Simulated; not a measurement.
# La2Fe2As2O2, PBE +U: a self-consistent calculation at fixed positions

Program: an electronic-structure code (development build), plane waves with its own PAW datasets. The cell matches entry 4107570 of the Crystallography Open Database, at 1.015 times its volume per atom.

## Input

Lengths are in Å, energies in eV and positions fractional. Keys for the starting density, mixing and convergence are left out.

```yaml
crystal:
  lattice:
    - [4.05517211, 0.0, 0.0]
    - [0.0, 4.05517211, 0.0]
    - [0.0, 0.0, 8.78387986]
  atoms:
    - { symbol: La, position: [0.25, 0.25, 0.14154] }
    - { symbol: La, position: [0.75, 0.75, 0.85846] }
    - { symbol: Fe, position: [0.75, 0.25, 0.5], spin: 4.0 }
    - { symbol: Fe, position: [0.25, 0.75, 0.5], spin: 4.0 }
    - { symbol: As, position: [0.25, 0.25, 0.6512] }
    - { symbol: As, position: [0.75, 0.75, 0.3488] }
    - { symbol: O, position: [0.75, 0.25, 0.0] }
    - { symbol: O, position: [0.25, 0.75, 0.0] }
kpoints:
  mp_grid: { grid: [5, 5, 2], shift: [0.5, 0.5, 0.0] }
magnetization:
  spin_polarized: true
scf:
  occupations: { method: fermi_dirac }
hamiltonian:
  pseudopotentials: { kind: paw }
  xc: pbe
  hubbard:
    projectors: all-electron-ortho-atomic
    sites: [{ species: Fe, l: d, u_eff: 2.72 }]
basis:
  ecutwfc: 420
```

## Result

- Free energy: -32314.2336 eV per cell, -4039.2792 eV per atom (its zero depends on the PAW datasets)
- Energy extrapolated to zero smearing: -32314.1945 eV per cell
- Valence electrons: 96
- k-points at the start of the run: 26 (the crystal's symmetry wasn't imposed)
- Spin: collinear
- Total spin moment of the cell: about 0.0 μB

Electrons near each atom are the smooth valence density's integral over a sphere (radii in Å: La 1.40, Fe 1.40, As 1.40, O 0.95). The spheres may overlap, only waves up to 11 Å⁻¹ are summed, and the values aren't ionic charges. The spin moments are the program's own, from other spheres that don't overlap.

| Atom | Electrons | Spin moment, μB |
|---|---|---|
| La 1 | 8.29 | 0.00 |
| La 2 | 8.29 | 0.00 |
| Fe 3 | 15.64 | 2.77 |
| Fe 4 | 15.64 | -2.77 |
| As 5 | 14.34 | 0.00 |
| As 6 | 14.34 | 0.00 |
| O 7 | 5.71 | 0.00 |
| O 8 | 5.71 | 0.00 |

Long-wave Fourier components of the smooth valence density, as its integral over the cell times exp(-iG·r), in electrons:

| h k l | d, Å | Re | Im |
|---|---|---|---|
| 0 0 1 | 8.784 | -23.3 | 0.00 |
| 0 0 2 | 4.392 | 27.0 | 0.00 |
| 1 0 0 | 4.055 | 0.02 | 0.00 |
| 0 1 1 | 3.682 | 10.1 | 0.00 |
| 0 1 -1 | 3.682 | -10.1 | 0.00 |
| 1 0 1 | 3.682 | 10.0 | 0.00 |
| 1 0 -1 | 3.682 | -10.1 | 0.00 |
| 0 1 2 | 2.979 | -26.8 | 0.00 |
| 0 1 -2 | 2.979 | 26.8 | 0.00 |
| 1 0 2 | 2.979 | -26.7 | 0.00 |
| 1 0 -2 | 2.979 | 26.8 | 0.00 |
| 0 0 3 | 2.928 | -1.37 | 0.00 |
| 1 1 0 | 2.867 | 4.00 | 0.00 |
| 1 -1 0 | 2.867 | -4.00 | 0.00 |

This state isn't known to be the ground state.
